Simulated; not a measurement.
# Br6Cr2Zr2, PBE: a self-consistent calculation at fixed positions

Program: an electronic-structure code (development build), plane waves with its own PAW datasets. The cell is a slab in vacuum. It was generated, and needn't be a real material.

## Input

Lengths are in Å, energies in eV and positions fractional. Keys for the starting density, mixing and convergence are left out.

```yaml
crystal:
  lattice:
    - [7.158739, 0.0, 0.0]
    - [3.801572, -8.41475, 0.0]
    - [0.0, 0.0, 13.039597]
  atoms:
    - { symbol: Br, position: [0.84002, 0.821114, 0.21589] }
    - { symbol: Br, position: [0.927235, 0.150993, 0.104086] }
    - { symbol: Br, position: [0.341114, 0.81413, 0.211027] }
    - { symbol: Br, position: [0.530719, 0.406753, 0.267261] }
    - { symbol: Br, position: [0.203414, 0.592596, 0.059254] }
    - { symbol: Br, position: [0.040107, 0.410055, 0.270896] }
    - { symbol: Cr, position: [0.054933, 0.883868, 0.070824] }
    - { symbol: Cr, position: [0.180589, 0.622085, 0.229099] }
    - { symbol: Zr, position: [0.416603, 0.167987, 0.096177] }
    - { symbol: Zr, position: [0.699175, 0.584392, 0.045247] }
kpoints:
  mp_grid: { grid: [3, 2, 1], shift: [0.0, 0.5, 0.0] }
magnetization:
  spin_polarized: false
scf:
  occupations: { method: fermi_dirac }
  lower_state_search: "off"
hamiltonian:
  pseudopotentials: { kind: paw }
  xc: pbe
basis:
  ecutwfc: 420
```

## Result

- Free energy: -31814.4347 eV per cell, -3181.4435 eV per atom (its zero depends on the PAW datasets)
- Energy extrapolated to zero smearing: -31813.9320 eV per cell
- Valence electrons: 94
- k-points at the start of the run: 3
- Spin: not polarised

Electrons near each atom are the smooth valence density's integral over a sphere (radii in Å: Br 1.40, Cr 1.40, Zr 1.40). The spheres may overlap, only waves up to 11 Å⁻¹ are summed, and the values aren't ionic charges.

| Atom | Electrons |
|---|---|
| Br 1 | 6.11 |
| Br 2 | 6.10 |
| Br 3 | 6.07 |
| Br 4 | 6.02 |
| Br 5 | 6.24 |
| Br 6 | 6.00 |
| Cr 7 | 13.19 |
| Cr 8 | 13.49 |
| Zr 9 | 9.64 |
| Zr 10 | 9.64 |

Long-wave Fourier components of the smooth valence density, as its integral over the cell times exp(-iG·r), in electrons:

| h k l | d, Å | Re | Im |
|---|---|---|---|
| 0 0 1 | 13.040 | 47.2 | -61.9 |
| 0 1 0 | 8.415 | -10.5 | 16.8 |
| 0 1 1 | 7.070 | 14.8 | 18.7 |
| 0 1 -1 | 7.070 | -7.57 | -0.52 |
| 1 1 0 | 6.649 | 12.1 | 15.4 |
| 1 0 0 | 6.524 | 12.3 | -14.5 |
| 0 0 2 | 6.520 | -8.46 | -39.5 |
| 1 1 1 | 5.923 | 22.4 | -3.75 |
| 1 1 -1 | 5.923 | -6.65 | 10.9 |
| 1 0 1 | 5.834 | -6.86 | -11.8 |
| 1 0 -1 | 5.834 | 20.5 | 4.63 |
| 0 1 2 | 5.154 | 18.4 | -12.4 |
| 0 1 -2 | 5.154 | 4.26 | 4.68 |
| 1 1 2 | 4.655 | 7.66 | -18.2 |

This state isn't known to be the ground state.
